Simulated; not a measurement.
# Zn2CuTe2O8, PBE: a self-consistent calculation at fixed positions

Program: an electronic-structure code (development build), plane waves with its own PAW datasets. The cell is a known structure type with other elements put in, at an estimated volume. It was generated, and needn't be a real material.

## Input

Lengths are in Å, energies in eV and positions fractional. Keys for the starting density, mixing and convergence are left out.

```yaml
crystal:
  lattice:
    - [5.323782, 0.0, 0.0]
    - [0.492486, 7.042831, 0.0]
    - [-2.121376, -1.843096, 4.77832]
  atoms:
    - { symbol: Zn, position: [0.2285, 0.1858, 0.7347] }
    - { symbol: Zn, position: [0.7715, 0.8142, 0.2653] }
    - { symbol: Cu, position: [0.5, 0.5, 0.5] }
    - { symbol: Te, position: [0.8652, 0.275, 0.1384] }
    - { symbol: Te, position: [0.1348, 0.725, 0.8616] }
    - { symbol: O, position: [0.1774, 0.3353, 0.1255] }
    - { symbol: O, position: [0.8226, 0.6647, 0.8745] }
    - { symbol: O, position: [0.9097, 0.1217, 0.3352] }
    - { symbol: O, position: [0.0903, 0.8783, 0.6648] }
    - { symbol: O, position: [0.6455, 0.1573, 0.8019] }
    - { symbol: O, position: [0.3545, 0.8427, 0.1981] }
    - { symbol: O, position: [0.728, 0.5055, 0.292] }
    - { symbol: O, position: [0.272, 0.4945, 0.708] }
kpoints:
  mp_grid: { grid: [4, 3, 4], shift: [0.5, 0.5, 0.0] }
magnetization:
  spin_polarized: false
scf:
  occupations: { method: fermi_dirac }
  lower_state_search: "off"
hamiltonian:
  pseudopotentials: { kind: paw }
  xc: pbe
basis:
  ecutwfc: 420
```

## Result

- Free energy: -31750.5922 eV per cell, -2442.3532 eV per atom (its zero depends on the PAW datasets)
- Energy extrapolated to zero smearing: -31750.5625 eV per cell
- Valence electrons: 123
- k-points at the start of the run: 24
- Spin: not polarised

Electrons near each atom are the smooth valence density's integral over a sphere (radii in Å: Zn 1.40, Cu 1.40, Te 1.40, O 0.95). The spheres may overlap, only waves up to 11 Å⁻¹ are summed, and the values aren't ionic charges.

| Atom | Electrons |
|---|---|
| Zn 1 | 11.12 |
| Zn 2 | 11.12 |
| Cu 3 | 18.70 |
| Te 4 | 16.27 |
| Te 5 | 16.27 |
| O 6 | 5.80 |
| O 7 | 5.80 |
| O 8 | 5.84 |
| O 9 | 5.84 |
| O 10 | 5.84 |
| O 11 | 5.84 |
| O 12 | 5.80 |
| O 13 | 5.80 |

Long-wave Fourier components of the smooth valence density, as its integral over the cell times exp(-iG·r), in electrons:

| h k l | d, Å | Re | Im |
|---|---|---|---|
| 0 1 0 | 6.571 | -16.3 | 0.00 |
| 1 0 0 | 4.904 | 7.92 | 0.00 |
| 0 0 1 | 4.778 | -0.27 | 0.00 |
| 0 1 -1 | 4.766 | 14.5 | 0.00 |
| 1 0 -1 | 4.360 | -9.60 | 0.00 |
| 1 1 -1 | 4.163 | 7.10 | 0.00 |
| 1 -1 0 | 4.086 | 15.0 | 0.00 |
| 1 1 0 | 3.791 | 17.9 | 0.00 |
| 0 1 1 | 3.336 | 7.27 | 0.00 |
| 0 2 -1 | 3.322 | -55.9 | 0.00 |
| 0 2 0 | 3.285 | -14.1 | 0.00 |
| 1 -1 -1 | 3.264 | -45.9 | 0.00 |
| 1 2 -1 | 3.028 | 21.2 | 0.00 |
| 1 -1 1 | 2.967 | -10.0 | 0.00 |

This state isn't known to be the ground state.
